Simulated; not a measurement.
# Mn3Rh3Au3, r2SCAN +U: a self-consistent calculation at fixed positions

Program: an electronic-structure code (development build), plane waves with its own PAW datasets. The cell is disordered. It was generated, and needn't be a real material.

## Input

Lengths are in Å, energies in eV and positions fractional. Keys for the starting density, mixing and convergence are left out.

```yaml
crystal:
  lattice:
    - [4.969805, 0.723451, 0.604504]
    - [0.492148, 5.477306, 0.189853]
    - [0.374373, 0.520153, 4.874359]
  atoms:
    - { symbol: Mn, position: [0.32706, 0.860451, 0.684056] }
    - { symbol: Mn, position: [0.784773, 0.486674, 0.260379] }
    - { symbol: Mn, position: [0.437146, 0.40062, 0.675657] }
    - { symbol: Rh, position: [0.516089, 0.141414, 0.285537] }
    - { symbol: Rh, position: [0.808545, 0.045411, 0.804087] }
    - { symbol: Rh, position: [0.900922, 0.493197, 0.732035] }
    - { symbol: Au, position: [0.141562, 0.156832, 0.037063] }
    - { symbol: Au, position: [0.939608, 0.846154, 0.366729] }
    - { symbol: Au, position: [0.333778, 0.579508, 0.119024] }
kpoints:
  mp_grid: { grid: [4, 4, 4], shift: [0.5, 0.0, 0.0] }
magnetization:
  spin_polarized: false
scf:
  occupations: { method: cold, width: 0.0638 }
  lower_state_search: "off"
hamiltonian:
  pseudopotentials: { kind: paw }
  xc: r2scan
  hubbard:
    projectors: all-electron-ortho-atomic
    sites: [{ species: Mn, l: d, u_eff: 2.04 }]
basis:
  ecutwfc: 500
```

## Result

- Free energy: -70431.2312 eV per cell, -7825.6924 eV per atom (its zero depends on the PAW datasets)
- Energy extrapolated to zero smearing: -70431.2310 eV per cell
- Valence electrons: 153
- k-points at the start of the run: 32
- Spin: not polarised

Electrons near each atom are the smooth valence density's integral over a sphere (radii in Å: Mn 1.40, Rh 1.40, Au 1.40). The spheres may overlap, only waves up to 11 Å⁻¹ are summed, and the values aren't ionic charges.

| Atom | Electrons |
|---|---|
| Mn 1 | 14.64 |
| Mn 2 | 14.85 |
| Mn 3 | 14.96 |
| Rh 4 | 16.72 |
| Rh 5 | 16.54 |
| Rh 6 | 16.57 |
| Au 7 | 18.57 |
| Au 8 | 18.59 |
| Au 9 | 18.38 |

Eigenvalues of the Hubbard occupation matrices (for one spin):

- Mn 1 3d: 0.21 0.25 0.75 0.80 0.91
- Mn 2 3d: 0.20 0.23 0.74 0.84 0.91
- Mn 3 3d: 0.36 0.45 0.48 0.80 0.86

Long-wave Fourier components of the smooth valence density, as its integral over the cell times exp(-iG·r), in electrons:

| h k l | d, Å | Re | Im |
|---|---|---|---|
| 0 1 0 | 5.321 | -2.89 | -7.14 |
| 1 0 0 | 4.836 | 3.87 | -0.77 |
| 0 0 1 | 4.783 | 4.29 | -1.74 |
| 1 1 0 | 4.026 | 11.1 | 8.08 |
| 1 0 1 | 3.758 | 5.83 | -11.8 |
| 0 1 1 | 3.754 | 0.56 | -11.5 |
| 1 1 1 | 3.499 | 12.3 | -7.67 |
| 0 1 -1 | 3.389 | -2.28 | -14.3 |
| 1 -1 0 | 3.254 | 3.30 | -11.3 |
| 1 0 -1 | 3.129 | 2.80 | -14.3 |
| 1 1 -1 | 2.783 | -4.84 | -16.4 |
| 1 -1 1 | 2.768 | -6.05 | 13.5 |
| 0 2 0 | 2.661 | 24.2 | -2.26 |
| 1 -1 -1 | 2.619 | 19.4 | 26.8 |

This state isn't known to be the ground state.
